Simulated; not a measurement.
# CeMn6Ge6, r2SCAN: a self-consistent calculation at fixed positions

Program: an electronic-structure code (development build), plane waves with its own PAW datasets. The cell is a known structure type with other elements put in, then strained and with its atoms displaced. It was generated, and needn't be a real material.

## Input

Lengths are in Å, energies in eV and positions fractional. Keys for the starting density, mixing and convergence are left out.

```yaml
crystal:
  lattice:
    - [5.261876, 0.01745, -0.10852]
    - [-2.615826, 4.585234, 0.026069]
    - [-0.169511, -0.050848, 8.253343]
  atoms:
    - { symbol: Ce, position: [0.981352, 0.977836, 0.99491] }
    - { symbol: Mn, position: [0.482521, 0.046012, 0.264202] }
    - { symbol: Mn, position: [0.495899, 0.490957, 0.225004] }
    - { symbol: Mn, position: [0.974482, 0.494921, 0.248163] }
    - { symbol: Mn, position: [0.045454, 0.520566, 0.760742] }
    - { symbol: Mn, position: [0.512227, 0.532328, 0.76549] }
    - { symbol: Mn, position: [0.494125, 0.031314, 0.755582] }
    - { symbol: Ge, position: [0.32183, 0.676585, 0.470429] }
    - { symbol: Ge, position: [0.65991, 0.37838, 0.488808] }
    - { symbol: Ge, position: [0.396695, 0.669814, 0.018987] }
    - { symbol: Ge, position: [0.673392, 0.322378, 0.95513] }
    - { symbol: Ge, position: [0.978323, 0.985263, 0.355463] }
    - { symbol: Ge, position: [0.970276, 0.98944, 0.613512] }
kpoints:
  mp_grid: { grid: [4, 4, 3], shift: [0.0, 0.0, 0.0] }
magnetization:
  spin_polarized: false
scf:
  occupations: { method: fermi_dirac }
  lower_state_search: standard
hamiltonian:
  pseudopotentials: { kind: paw }
  xc: r2scan
basis:
  ecutwfc: 500
```

## Result

- Free energy: -55825.4635 eV per cell, -4294.2664 eV per atom (its zero depends on the PAW datasets)
- Energy extrapolated to zero smearing: -55825.1393 eV per cell
- Valence electrons: 186
- k-points at the start of the run: 26
- Spin: not polarised

Electrons near each atom are the smooth valence density's integral over a sphere (radii in Å: Ce 1.40, Mn 1.40, Ge 1.40). The spheres may overlap, only waves up to 11 Å⁻¹ are summed, and the values aren't ionic charges.

| Atom | Electrons |
|---|---|
| Ce 1 | 9.43 |
| Mn 2 | 14.77 |
| Mn 3 | 15.04 |
| Mn 4 | 14.67 |
| Mn 5 | 14.60 |
| Mn 6 | 14.81 |
| Mn 7 | 14.76 |
| Ge 8 | 13.08 |
| Ge 9 | 13.09 |
| Ge 10 | 13.53 |
| Ge 11 | 13.61 |
| Ge 12 | 13.26 |
| Ge 13 | 13.11 |

Long-wave Fourier components of the smooth valence density, as its integral over the cell times exp(-iG·r), in electrons:

| h k l | d, Å | Re | Im |
|---|---|---|---|
| 0 0 1 | 8.248 | -4.02 | -2.57 |
| 0 1 0 | 4.594 | -19.3 | 2.00 |
| 1 0 0 | 4.576 | -21.3 | 4.57 |
| 1 -1 0 | 4.552 | -11.0 | -4.62 |
| 0 0 2 | 4.124 | -24.3 | 12.3 |
| 1 0 -1 | 4.074 | -11.2 | 2.51 |
| 1 -1 -1 | 4.036 | -1.70 | 5.76 |
| 0 1 -1 | 4.034 | -9.75 | -1.88 |
| 0 1 1 | 3.993 | -10.9 | -1.69 |
| 1 -1 1 | 3.936 | -7.78 | 1.47 |
| 1 0 1 | 3.932 | -14.6 | 0.65 |
| 1 0 -2 | 3.129 | 7.21 | 7.40 |
| 1 -1 -2 | 3.102 | 4.16 | 15.9 |
| 0 1 -2 | 3.087 | 1.06 | 6.48 |

This state isn't known to be the ground state.
